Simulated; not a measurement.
# KPt2PS4, PBE: a self-consistent calculation at fixed positions

Program: an electronic-structure code (development build), plane waves with its own PAW datasets. The cell is a known structure type with other elements put in, then strained and with its atoms displaced. It was generated, and needn't be a real material.

## Input

Lengths are in Å, energies in eV and positions fractional. Keys for the starting density, mixing and convergence are left out.

```yaml
crystal:
  lattice:
    - [-3.379333, 3.417125, 4.059538]
    - [3.145563, -3.33867, 3.805491]
    - [3.131699, 3.091036, -3.995702]
  atoms:
    - { symbol: K, position: [0.479949, 0.471655, 0.966401] }
    - { symbol: Pt, position: [0.762242, 0.243518, 0.527604] }
    - { symbol: Pt, position: [0.261439, 0.757067, 0.505018] }
    - { symbol: P, position: [0.036722, 0.010609, 0.021421] }
    - { symbol: S, position: [0.337287, 0.337599, 0.390155] }
    - { symbol: S, position: [0.667848, 0.042865, 0.996648] }
    - { symbol: S, position: [0.928961, 0.959653, 0.606618] }
    - { symbol: S, position: [0.047739, 0.668405, 0.02594] }
kpoints:
  mp_grid: { grid: [4, 4, 4], shift: [0.5, 0.0, 0.0] }
magnetization:
  spin_polarized: false
scf:
  occupations: { method: fermi_dirac }
  lower_state_search: "off"
hamiltonian:
  pseudopotentials: { kind: paw }
  xc: pbe
basis:
  ecutwfc: 420
```

## Result

- Free energy: -30949.0809 eV per cell, -3868.6351 eV per atom (its zero depends on the PAW datasets)
- Energy extrapolated to zero smearing: -30949.0352 eV per cell
- Valence electrons: 74
- k-points at the start of the run: 32
- Spin: not polarised

Electrons near each atom are the smooth valence density's integral over a sphere (radii in Å: K 1.40, Pt 1.40, P 1.39, S 1.32). The spheres may overlap, only waves up to 11 Å⁻¹ are summed, and the values aren't ionic charges.

| Atom | Electrons |
|---|---|
| K 1 | 7.91 |
| Pt 2 | 17.01 |
| Pt 3 | 17.00 |
| P 4 | 5.56 |
| S 5 | 5.71 |
| S 6 | 5.38 |
| S 7 | 5.55 |
| S 8 | 5.68 |

Long-wave Fourier components of the smooth valence density, as its integral over the cell times exp(-iG·r), in electrons:

| h k l | d, Å | Re | Im |
|---|---|---|---|
| 1 0 0 | 5.045 | 0.09 | -0.99 |
| 1 0 -1 | 5.040 | 2.85 | 1.12 |
| 0 1 -1 | 4.965 | -4.06 | 0.18 |
| 0 1 0 | 4.758 | 1.64 | -1.43 |
| 1 -1 0 | 4.688 | -16.7 | 2.15 |
| 0 0 1 | 4.342 | -16.7 | 3.20 |
| 1 1 -1 | 3.927 | -21.1 | -0.72 |
| 1 -1 1 | 3.246 | 20.6 | -3.96 |
| 1 -1 -1 | 3.128 | 21.9 | -1.27 |
| 2 0 -1 | 3.096 | 29.4 | -10.3 |
| 1 1 -2 | 2.957 | 26.4 | 10.5 |
| 0 2 -1 | 2.931 | 26.9 | -5.51 |
| 1 1 0 | 2.870 | 26.3 | 7.61 |
| 2 -1 0 | 2.823 | -6.40 | -4.73 |

This state isn't known to be the ground state.
